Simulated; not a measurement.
# Se6Au2Gd2Ba2, r2SCAN: a self-consistent calculation at fixed positions

Program: an electronic-structure code (development build), plane waves with its own PAW datasets. The cell is a crystal's, with a point defect. It was generated, and needn't be a real material.

## Input

Lengths are in Å, energies in eV and positions fractional. Keys for the starting density, mixing and convergence are left out.

```yaml
crystal:
  lattice:
    - [4.264135, -0.005564, 0.009528]
    - [2.141338, -7.051337, -0.00646]
    - [-0.024107, -0.017044, -10.650657]
  atoms:
    - { symbol: Se, position: [0.332642, 0.313094, 0.969871] }
    - { symbol: Au, position: [0.5958, 0.677632, 0.431465] }
    - { symbol: Se, position: [0.585548, 0.731976, 0.03822] }
    - { symbol: Se, position: [0.365243, 0.306757, 0.542491] }
    - { symbol: Gd, position: [0.984699, 0.011068, 0.002748] }
    - { symbol: Gd, position: [0.071936, 0.991908, 0.516423] }
    - { symbol: Ba, position: [0.701183, 0.5417, 0.759279] }
    - { symbol: Ba, position: [0.205474, 0.516739, 0.243522] }
    - { symbol: Se, position: [0.034172, 0.856084, 0.766498] }
    - { symbol: Se, position: [0.98259, 0.155806, 0.236658] }
    - { symbol: Au, position: [0.484366, 0.05272, 0.755097] }
    - { symbol: Se, position: [0.562539, 0.925469, 0.23823] }
kpoints:
  mp_grid: { grid: [5, 3, 2], shift: [0.5, 0.0, 0.0] }
magnetization:
  spin_polarized: false
scf:
  occupations: { method: fermi_dirac }
  lower_state_search: standard
hamiltonian:
  pseudopotentials: { kind: paw }
  xc: r2scan
total_charge: -2
basis:
  ecutwfc: 500
```

## Result

- Free energy: -89792.9686 eV per cell, -7482.7474 eV per atom (its zero depends on the PAW datasets)
- Energy extrapolated to zero smearing: -89792.8305 eV per cell
- Valence electrons: 192
- k-points at the start of the run: 16
- Spin: not polarised

Electrons near each atom are the smooth valence density's integral over a sphere (radii in Å: Se 1.40, Au 1.40, Gd 1.40, Ba 1.40). The spheres may overlap, only waves up to 11 Å⁻¹ are summed, and the values aren't ionic charges.

| Atom | Electrons |
|---|---|
| Se 1 | 15.11 |
| Au 2 | 17.99 |
| Se 3 | 15.24 |
| Se 4 | 15.05 |
| Gd 5 | 15.99 |
| Gd 6 | 15.89 |
| Ba 7 | 7.41 |
| Ba 8 | 7.45 |
| Se 9 | 15.45 |
| Se 10 | 15.24 |
| Au 11 | 17.97 |
| Se 12 | 15.14 |

Long-wave Fourier components of the smooth valence density, as its integral over the cell times exp(-iG·r), in electrons:

| h k l | d, Å | Re | Im |
|---|---|---|---|
| 0 0 1 | 10.650 | 4.33 | -0.14 |
| 0 1 0 | 7.048 | 43.0 | 5.62 |
| 0 1 1 | 5.887 | 10.1 | 5.38 |
| 0 1 -1 | 5.869 | 3.70 | -7.37 |
| 0 0 2 | 5.325 | 6.52 | 0.05 |
| 0 1 2 | 4.255 | -26.4 | -11.7 |
| 0 1 -2 | 4.242 | -9.06 | 3.35 |
| 1 1 0 | 4.084 | -5.64 | -8.68 |
| 1 0 0 | 4.079 | -14.4 | -8.35 |
| 1 1 -1 | 3.818 | 21.1 | 4.46 |
| 1 0 -1 | 3.816 | -6.51 | 4.90 |
| 1 1 1 | 3.809 | -28.3 | 7.25 |
| 1 0 1 | 3.802 | 15.0 | 3.61 |
| 0 0 3 | 3.550 | -4.13 | -3.72 |

This state isn't known to be the ground state.
